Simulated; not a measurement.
# Ca2In4S8LaBa3Te7, r2SCAN: a self-consistent calculation at fixed positions

Program: an electronic-structure code (development build), plane waves with its own PAW datasets. The cell is a stack of two films. It was generated, and needn't be a real material.

## Input

Lengths are in Å, energies in eV and positions fractional. Keys for the starting density, mixing and convergence are left out.

```yaml
crystal:
  lattice:
    - [8.155715, -0.044179, -0.052571]
    - [0.522024, -8.212758, -0.086642]
    - [-0.072306, 0.1153, 11.407291]
  atoms:
    - { symbol: Ca, position: [0.51091, 0.340071, 0.163568] }
    - { symbol: Ca, position: [0.516642, 0.843096, 0.371799] }
    - { symbol: In, position: [0.008673, 0.09114, 0.268684] }
    - { symbol: In, position: [0.757996, 0.842888, 0.061094] }
    - { symbol: In, position: [0.012362, 0.600923, 0.269951] }
    - { symbol: In, position: [0.252939, 0.839982, 0.060064] }
    - { symbol: S, position: [0.003438, 0.630816, 0.074947] }
    - { symbol: S, position: [0.789463, 0.341532, 0.282237] }
    - { symbol: S, position: [0.007709, 0.054941, 0.07108] }
    - { symbol: S, position: [0.219597, 0.336837, 0.281621] }
    - { symbol: S, position: [0.222626, 0.837192, 0.252081] }
    - { symbol: S, position: [0.514386, 0.054264, 0.051221] }
    - { symbol: S, position: [0.793522, 0.852525, 0.248875] }
    - { symbol: S, position: [0.503999, 0.623763, 0.045542] }
    - { symbol: La, position: [0.999972, 0.720199, 0.514878] }
    - { symbol: Ba, position: [0.957346, 0.235227, 0.72554] }
    - { symbol: Ba, position: [0.483761, 0.767506, 0.7244] }
    - { symbol: Ba, position: [0.432243, 0.279578, 0.565803] }
    - { symbol: Te, position: [0.580482, 0.332396, 0.888009] }
    - { symbol: Te, position: [0.381933, 0.133892, 0.887463] }
    - { symbol: Te, position: [0.204993, 0.982779, 0.538462] }
    - { symbol: Te, position: [0.736839, 0.515177, 0.539182] }
    - { symbol: Te, position: [0.842282, 0.881103, 0.782153] }
    - { symbol: Te, position: [0.738024, 0.975588, 0.559593] }
    - { symbol: Te, position: [0.175169, 0.54004, 0.754002] }
kpoints:
  mp_grid: { grid: [3, 3, 2], shift: [0.5, 0.0, 0.5] }
magnetization:
  spin_polarized: false
scf:
  occupations: { method: methfessel_paxton, width: 0.2569 }
  lower_state_search: "off"
hamiltonian:
  pseudopotentials: { kind: paw }
  xc: r2scan
basis:
  ecutwfc: 500
```

## Result

- Free energy: -106476.9328 eV per cell, -4259.0773 eV per atom (its zero depends on the PAW datasets)
- Energy extrapolated to zero smearing: -106476.9286 eV per cell
- Valence electrons: 273
- k-points at the start of the run: 9
- Spin: not polarised

Electrons near each atom are the smooth valence density's integral over a sphere (radii in Å: Ca 1.40, In 1.40, S 1.32, La 1.40, Ba 1.40, Te 1.40). The spheres may overlap, only waves up to 11 Å⁻¹ are summed, and the values aren't ionic charges.

| Atom | Electrons |
|---|---|
| Ca 1 | 8.51 |
| Ca 2 | 8.40 |
| In 3 | 11.45 |
| In 4 | 11.61 |
| In 5 | 11.65 |
| In 6 | 11.56 |
| S 7 | 5.46 |
| S 8 | 5.25 |
| S 9 | 5.43 |
| S 10 | 5.25 |
| S 11 | 5.59 |
| S 12 | 5.58 |
| S 13 | 5.63 |
| S 14 | 5.25 |
| La 15 | 8.37 |
| Ba 16 | 7.38 |
| Ba 17 | 7.39 |
| Ba 18 | 7.37 |
| Te 19 | 14.35 |
| Te 20 | 14.46 |
| Te 21 | 14.34 |
| Te 22 | 14.29 |
| Te 23 | 14.16 |
| Te 24 | 14.31 |
| Te 25 | 14.20 |

Long-wave Fourier components of the smooth valence density, as its integral over the cell times exp(-iG·r), in electrons:

| h k l | d, Å | Re | Im |
|---|---|---|---|
| 0 0 1 | 11.405 | -1.30 | 6.12 |
| 0 1 0 | 8.209 | 27.9 | 20.3 |
| 1 0 0 | 8.136 | 5.60 | 9.61 |
| 0 1 -1 | 6.727 | -8.05 | -5.49 |
| 1 0 -1 | 6.660 | -18.3 | 7.13 |
| 0 1 1 | 6.599 | 12.5 | -9.44 |
| 1 0 1 | 6.588 | -24.1 | -28.6 |
| 1 1 0 | 5.988 | -4.77 | 25.3 |
| 0 0 2 | 5.702 | -2.96 | -18.8 |
| 1 -1 0 | 5.590 | 10.4 | -26.5 |
| 1 1 -1 | 5.353 | 23.0 | 25.0 |
| 1 1 1 | 5.252 | -12.2 | 13.1 |
| 1 -1 1 | 5.031 | -5.47 | -0.31 |
| 1 -1 -1 | 5.008 | 6.15 | -7.40 |

This state isn't known to be the ground state.
